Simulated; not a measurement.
# Pt4Sb4Se4, r2SCAN: a self-consistent calculation at fixed positions

Program: an electronic-structure code (development build), plane waves with its own PAW datasets. The cell is a known structure type with other elements put in, at an estimated volume, with no exact symmetry. It was generated, and needn't be a real material.

## Input

Lengths are in Å, energies in eV and positions fractional. Keys for the starting density, mixing and convergence are left out.

```yaml
crystal:
  lattice:
    - [6.3064304, 8.751e-05, 0.05186633]
    - [8.751e-05, 6.42684835, 0.00411676]
    - [0.05186633, 0.00411676, 6.49272252]
  atoms:
    - { symbol: Pt, position: [0.266839, 0.746019, 0.233699] }
    - { symbol: Pt, position: [0.245848, 0.239183, 0.726441] }
    - { symbol: Pt, position: [0.731462, 0.737002, 0.754852] }
    - { symbol: Pt, position: [0.730758, 0.245963, 0.244476] }
    - { symbol: Sb, position: [0.132314, 0.112785, 0.151011] }
    - { symbol: Sb, position: [0.365813, 0.856997, 0.622007] }
    - { symbol: Sb, position: [0.628885, 0.383039, 0.870013] }
    - { symbol: Sb, position: [0.874238, 0.615182, 0.364309] }
    - { symbol: Se, position: [0.644686, 0.868704, 0.124976] }
    - { symbol: Se, position: [0.882337, 0.12032, 0.607276] }
    - { symbol: Se, position: [0.102769, 0.627664, 0.84796] }
    - { symbol: Se, position: [0.341293, 0.379145, 0.380296] }
kpoints:
  mp_grid: { grid: [3, 3, 3], shift: [0.5, 0.0, 0.5] }
magnetization:
  spin_polarized: false
scf:
  occupations: { method: fermi_dirac, width: 0.0817 }
  lower_state_search: "off"
hamiltonian:
  pseudopotentials: { kind: paw }
  xc: r2scan
basis:
  ecutwfc: 500
```

## Result

- Free energy: -98060.8094 eV per cell, -8171.7341 eV per atom (its zero depends on the PAW datasets)
- Energy extrapolated to zero smearing: -98060.7597 eV per cell
- Valence electrons: 196
- k-points at the start of the run: 14
- Spin: not polarised

Electrons near each atom are the smooth valence density's integral over a sphere (radii in Å: Pt 1.40, Sb 1.40, Se 1.40). The spheres may overlap, only waves up to 11 Å⁻¹ are summed, and the values aren't ionic charges.

| Atom | Electrons |
|---|---|
| Pt 1 | 17.10 |
| Pt 2 | 17.05 |
| Pt 3 | 17.19 |
| Pt 4 | 17.05 |
| Sb 5 | 13.08 |
| Sb 6 | 13.14 |
| Sb 7 | 13.12 |
| Sb 8 | 13.08 |
| Se 9 | 15.11 |
| Se 10 | 15.02 |
| Se 11 | 15.07 |
| Se 12 | 15.15 |

Long-wave Fourier components of the smooth valence density, as the integral over the cell of the density times exp(-iG·r), in electrons:

| h k l | d, Å | Re | Im |
|---|---|---|---|
| 0 0 1 | 6.492 | -4.41 | -1.21 |
| 0 1 0 | 6.427 | -1.82 | 2.69 |
| 1 0 0 | 6.306 | 0.75 | -0.49 |
| 0 1 1 | 4.570 | -2.51 | 5.13 |
| 0 1 -1 | 4.564 | 2.69 | 11.8 |
| 1 0 1 | 4.560 | -3.21 | 10.9 |
| 1 1 0 | 4.501 | -1.55 | -0.62 |
| 1 -1 0 | 4.501 | 2.64 | 3.95 |
| 1 0 -1 | 4.487 | -2.92 | 3.15 |
| 1 1 1 | 3.721 | 0.99 | -17.6 |
| 1 -1 1 | 3.718 | -1.00 | 12.1 |
| 1 -1 -1 | 3.681 | -7.57 | -22.6 |
| 1 1 -1 | 3.678 | -3.85 | 18.2 |
| 0 0 2 | 3.246 | -50.9 | -5.87 |

This state isn't known to be the ground state.
